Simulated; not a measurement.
# Na4B4, a composed functional: a self-consistent calculation at fixed positions

Program: an electronic-structure code (development build), plane waves with its own PAW datasets. The cell is a known structure type with other elements put in, at an estimated volume, with no exact symmetry. It was generated, and needn't be a real material.

## Input

Lengths are in Å, energies in eV and positions fractional. Keys for the starting density, mixing and convergence are left out.

```yaml
crystal:
  lattice:
    - [4.48166221, 0.19691644, 0.0086769]
    - [0.1960582, 4.47473562, -0.0325939]
    - [2.12771325, 0.05755331, 4.95239446]
  atoms:
    - { symbol: Na, position: [0.21013, 0.847418, 0.105189] }
    - { symbol: Na, position: [0.307488, 0.361067, 0.401608] }
    - { symbol: Na, position: [0.816812, 0.142198, 0.90584] }
    - { symbol: Na, position: [0.720385, 0.66843, 0.58974] }
    - { symbol: B, position: [0.19862, 0.841941, 0.608943] }
    - { symbol: B, position: [0.294073, 0.355973, 0.898557] }
    - { symbol: B, position: [0.785625, 0.129038, 0.4092] }
    - { symbol: B, position: [0.716575, 0.645627, 0.11564] }
kpoints:
  mp_grid: { grid: [5, 4, 4], shift: [0.0, 0.0, 0.5] }
magnetization:
  spin_polarized: false
scf:
  occupations: { method: fermi_dirac }
  lower_state_search: "off"
hamiltonian:
  pseudopotentials: { kind: paw }
  xc: { exchange: { slater: 0.42, pbe: 0.58 }, correlation: pbe }
basis:
  ecutwfc: 420
```

## Result

- Free energy: -6484.9255 eV per cell, -810.6157 eV per atom (its zero depends on the PAW datasets)
- Energy extrapolated to zero smearing: -6484.8804 eV per cell
- Valence electrons: 48
- k-points at the start of the run: 40
- Spin: not polarised

Electrons near each atom are the smooth valence density's integral over a sphere (radii in Å: Na 1.40, B 1.15). The spheres may overlap, only waves up to 11 Å⁻¹ are summed, and the values aren't ionic charges.

| Atom | Electrons |
|---|---|
| Na 1 | 8.83 |
| Na 2 | 8.78 |
| Na 3 | 8.83 |
| Na 4 | 8.81 |
| B 5 | 2.29 |
| B 6 | 2.23 |
| B 7 | 2.26 |
| B 8 | 2.26 |

Long-wave Fourier components of the smooth valence density, as its integral over the cell times exp(-iG·r), in electrons:

| h k l | d, Å | Re | Im |
|---|---|---|---|
| 0 0 1 | 4.948 | -0.47 | -0.74 |
| 0 1 0 | 4.462 | 0.55 | 1.36 |
| 1 0 0 | 4.103 | 0.94 | 0.03 |
| 1 0 1 | 4.042 | -5.86 | 0.66 |
| 0 1 -1 | 3.338 | 9.95 | -1.69 |
| 0 1 1 | 3.289 | 10.5 | -0.15 |
| 1 1 0 | 3.159 | 5.36 | 1.30 |
| 1 1 1 | 3.111 | 16.7 | -2.58 |
| 1 -1 0 | 2.898 | 6.02 | 0.90 |
| 1 -1 1 | 2.892 | -16.6 | 1.29 |
| 1 0 -1 | 2.679 | 16.7 | -1.80 |
| 1 0 2 | 2.629 | 0.13 | 1.06 |
| 0 0 2 | 2.474 | 9.27 | -0.13 |
| 1 1 -1 | 2.365 | 11.0 | -0.73 |

This state isn't known to be the ground state.
